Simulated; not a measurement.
# Co4B2, r2SCANh: a self-consistent calculation at fixed positions

Program: an electronic-structure code (development build), plane waves with its own PAW datasets. The cell matches entry 1010475 of the Crystallography Open Database, at 0.972 times its volume per atom.

## Input

Lengths are in Å, energies in eV and positions fractional. Keys for the starting density, mixing and convergence are left out.

```yaml
crystal:
  lattice:
    - [-2.479323, 2.479323, 2.086079]
    - [2.479323, -2.479323, 2.086079]
    - [2.479323, 2.479323, -2.086079]
  atoms:
    - { symbol: Co, position: [0.417, 0.417, 0.334] }
    - { symbol: Co, position: [0.583, 0.917, 0.0] }
    - { symbol: Co, position: [0.083, 0.083, 0.666] }
    - { symbol: Co, position: [0.917, 0.583, 0.0] }
    - { symbol: B, position: [0.0, 0.5, 0.5] }
    - { symbol: B, position: [0.5, 0.0, 0.5] }
kpoints:
  mp_grid: { grid: [3, 3, 3], shift: [0, 0, 0] }
magnetization:
  spin_polarized: false
scf:
  occupations: { method: fermi_dirac }
hamiltonian:
  pseudopotentials: { kind: paw }
  xc: r2scanh
basis:
  ecutwfc: 500
```

## Result

The hybrid ran on the mesh above. Its free energy and density were then corrected to a 6×6×5 mesh, by adding the change that an r2SCAN run showed between the two meshes.

- Free energy: -20833.1180 eV per cell, -3472.1863 eV per atom (its zero depends on the PAW datasets)
- Valence electrons: 74
- k-points at the start of the run: 6
- Spin: not polarised

Electrons near each atom are the smooth valence density's integral over a sphere (radii in Å: Co 1.39, B 1.15). The spheres may overlap, only waves up to 11 Å⁻¹ are summed, and the values aren't ionic charges.

| Atom | Electrons |
|---|---|
| Co 1 | 17.48 |
| Co 2 | 17.48 |
| Co 3 | 17.48 |
| Co 4 | 17.48 |
| B 5 | 3.21 |
| B 6 | 3.21 |

Long-wave Fourier components of the smooth valence density, as its integral over the cell times exp(-iG·r), in electrons:

| h k l | d, Å | Re | Im |
|---|---|---|---|
| 0 0 1 | 3.506 | 10.1 | 0.00 |
| 1 -1 0 | 3.506 | 10.1 | 0.00 |
| 1 -1 1 | 2.479 | -20.9 | 0.00 |
| 1 -1 -1 | 2.479 | -20.9 | 0.00 |
| 1 1 -1 | 2.086 | -38.6 | 0.00 |
| 0 1 1 | 1.958 | 0.00 | 28.1 |
| 0 1 -2 | 1.958 | 0.00 | 28.1 |
| 1 0 1 | 1.958 | 0.00 | 28.1 |
| 1 0 -2 | 1.958 | 0.00 | 28.1 |
| 1 -2 0 | 1.958 | 0.00 | 28.1 |
| 1 -2 1 | 1.958 | 0.00 | 28.1 |
| 2 -1 0 | 1.958 | 0.00 | -28.1 |
| 2 -1 -1 | 1.958 | 0.00 | -28.1 |
| 0 2 -1 | 1.793 | -9.09 | 0.00 |

This state isn't known to be the ground state.
